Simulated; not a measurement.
# La2Fe2As2O2, a composed functional: a self-consistent calculation at fixed positions

Program: an electronic-structure code (development build), plane waves with its own PAW datasets. The cell matches entry 4107570 of the Crystallography Open Database, at 0.982 times its volume per atom.

## Input

Lengths are in Å, energies in eV and positions fractional. Keys for the starting density, mixing and convergence are left out.

```yaml
crystal:
  lattice:
    - [4.010809, 0.0, 0.0]
    - [0.0, 4.010809, 0.0]
    - [0.0, 0.0, 8.687786]
  atoms:
    - { symbol: La, position: [0.25, 0.25, 0.14154] }
    - { symbol: La, position: [0.75, 0.75, 0.85846] }
    - { symbol: Fe, position: [0.75, 0.25, 0.5] }
    - { symbol: Fe, position: [0.25, 0.75, 0.5] }
    - { symbol: As, position: [0.25, 0.25, 0.6512] }
    - { symbol: As, position: [0.75, 0.75, 0.3488] }
    - { symbol: O, position: [0.75, 0.25, 0.0] }
    - { symbol: O, position: [0.25, 0.75, 0.0] }
kpoints:
  mp_grid: { grid: [5, 5, 2], shift: [0.5, 0.5, 0.0] }
magnetization:
  spin_polarized: false
scf:
  occupations: { method: fermi_dirac }
  lower_state_search: "off"
hamiltonian:
  pseudopotentials: { kind: paw }
  xc: { exchange: rpbe, correlation: pbe }
basis:
  ecutwfc: 420
```

## Result

- Free energy: -32361.4935 eV per cell, -4045.1867 eV per atom (its zero depends on the PAW datasets)
- Energy extrapolated to zero smearing: -32361.4206 eV per cell
- Valence electrons: 96
- k-points at the start of the run: 12
- Spin: not polarised

Electrons near each atom are the smooth valence density's integral over a sphere (radii in Å: La 1.40, Fe 1.40, As 1.40, O 0.95). The spheres may overlap, only waves up to 11 Å⁻¹ are summed, and the values aren't ionic charges.

| Atom | Electrons |
|---|---|
| La 1 | 8.33 |
| La 2 | 8.33 |
| Fe 3 | 15.81 |
| Fe 4 | 15.81 |
| As 5 | 14.34 |
| As 6 | 14.34 |
| O 7 | 5.74 |
| O 8 | 5.74 |

Long-wave Fourier components of the smooth valence density, as its integral over the cell times exp(-iG·r), in electrons:

| h k l | d, Å | Re | Im |
|---|---|---|---|
| 0 0 1 | 8.688 | -23.4 | 0.00 |
| 0 0 2 | 4.344 | 27.1 | 0.00 |
| 0 1 1 | 3.642 | 10.0 | 0.00 |
| 0 1 -1 | 3.642 | -10.0 | 0.00 |
| 1 0 1 | 3.642 | 10.0 | 0.00 |
| 1 0 -1 | 3.642 | -10.0 | 0.00 |
| 0 1 2 | 2.947 | -26.5 | 0.00 |
| 0 1 -2 | 2.947 | 26.5 | 0.00 |
| 1 0 2 | 2.947 | -26.5 | 0.00 |
| 1 0 -2 | 2.947 | 26.5 | 0.00 |
| 0 0 3 | 2.896 | -1.37 | 0.00 |
| 1 1 0 | 2.836 | 4.20 | 0.00 |
| 1 -1 0 | 2.836 | -4.20 | 0.00 |
| 1 1 1 | 2.696 | -6.33 | 0.00 |

This state isn't known to be the ground state.
